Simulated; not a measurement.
# Zn13Co, a composed functional +U: a self-consistent calculation at fixed positions

Program: an electronic-structure code (development build), plane waves with its own PAW datasets. The cell is strained, with displaced atoms. It was generated, and needn't be a real material.

## Input

Lengths are in Å, energies in eV and positions fractional. Keys for the starting density, mixing and convergence are left out.

```yaml
crystal:
  lattice:
    - [3.628563, 3.772949, 3.996753]
    - [3.676344, -3.828363, 4.005181]
    - [2.963477, -0.014481, -3.986325]
  atoms:
    - { symbol: Zn, position: [0.348324, 0.785999, 0.310066] }
    - { symbol: Zn, position: [0.21523, 0.650221, 0.680442] }
    - { symbol: Zn, position: [0.637966, 0.245298, 0.689337] }
    - { symbol: Zn, position: [0.801033, 0.375107, 0.296049] }
    - { symbol: Co, position: [0.010857, 0.964879, 0.479708], spin: 3.0 }
    - { symbol: Zn, position: [0.325751, 0.023301, 0.828938] }
    - { symbol: Zn, position: [0.985314, 0.655268, 0.212034] }
    - { symbol: Zn, position: [0.623343, 0.995218, 0.184302] }
    - { symbol: Zn, position: [0.030843, 0.318635, 0.774188] }
    - { symbol: Zn, position: [0.272407, 0.18366, 0.342946] }
    - { symbol: Zn, position: [0.760986, 0.793434, 0.620888] }
    - { symbol: Zn, position: [0.592977, 0.587663, 0.919237] }
    - { symbol: Zn, position: [0.382314, 0.396706, 0.071046] }
    - { symbol: Zn, position: [0.021866, 0.009986, 0.994124] }
kpoints:
  mp_grid: { grid: [3, 3, 4], shift: [0.5, 0.0, 0.0] }
magnetization:
  spin_polarized: true
scf:
  occupations: { method: fermi_dirac }
hamiltonian:
  pseudopotentials: { kind: paw }
  xc: { exchange: { slater: 0.25, rpbe: 0.75 }, correlation: pbesol }
  hubbard:
    projectors: all-electron-ortho-atomic
    sites: [{ species: Co, l: d, u_eff: 3.76 }]
basis:
  ecutwfc: 420
```

## Result

- Free energy: -48035.4383 eV per cell, -3431.1027 eV per atom (its zero depends on the PAW datasets)
- Energy extrapolated to zero smearing: -48035.3872 eV per cell
- Valence electrons: 173
- k-points at the start of the run: 19
- Spin: collinear, with every site's spin moment under 0.01 μB

Electrons near each atom are the smooth valence density's integral over a sphere (radii in Å: Zn 1.40, Co 1.39). The spheres may overlap, only waves up to 11 Å⁻¹ are summed, and the values aren't ionic charges.

| Atom | Electrons |
|---|---|
| Zn 1 | 11.50 |
| Zn 2 | 11.49 |
| Zn 3 | 11.31 |
| Zn 4 | 11.28 |
| Co 5 | 17.07 |
| Zn 6 | 11.66 |
| Zn 7 | 11.47 |
| Zn 8 | 11.43 |
| Zn 9 | 11.50 |
| Zn 10 | 11.48 |
| Zn 11 | 11.26 |
| Zn 12 | 11.52 |
| Zn 13 | 11.54 |
| Zn 14 | 11.62 |

Eigenvalues of the Hubbard occupation matrices (spin up; spin down):

- Co 5 3d: 0.83 0.83 0.85 0.86 0.87; 0.83 0.83 0.85 0.86 0.87

Long-wave Fourier components of the smooth valence density, as its integral over the cell times exp(-iG·r), in electrons:

| h k l | d, Å | Re | Im |
|---|---|---|---|
| 0 1 0 | 6.218 | 15.3 | 1.16 |
| 1 0 0 | 6.151 | 9.86 | -7.82 |
| 1 1 0 | 5.318 | 11.7 | -2.44 |
| 0 0 1 | 4.876 | -1.50 | -3.26 |
| 1 0 -1 | 4.058 | -16.0 | -3.32 |
| 0 1 -1 | 4.049 | -16.3 | -4.64 |
| 1 1 -1 | 3.993 | -9.21 | -10.5 |
| 1 -1 0 | 3.800 | 9.51 | -11.3 |
| 0 1 1 | 3.655 | -8.51 | -10.4 |
| 1 0 1 | 3.621 | -16.3 | -2.97 |
| 1 1 1 | 3.295 | -0.08 | 0.51 |
| 1 2 0 | 3.227 | -7.80 | 3.21 |
| 2 1 0 | 3.199 | 5.49 | -3.40 |
| 0 2 0 | 3.109 | 2.42 | 3.46 |

This state isn't known to be the ground state.
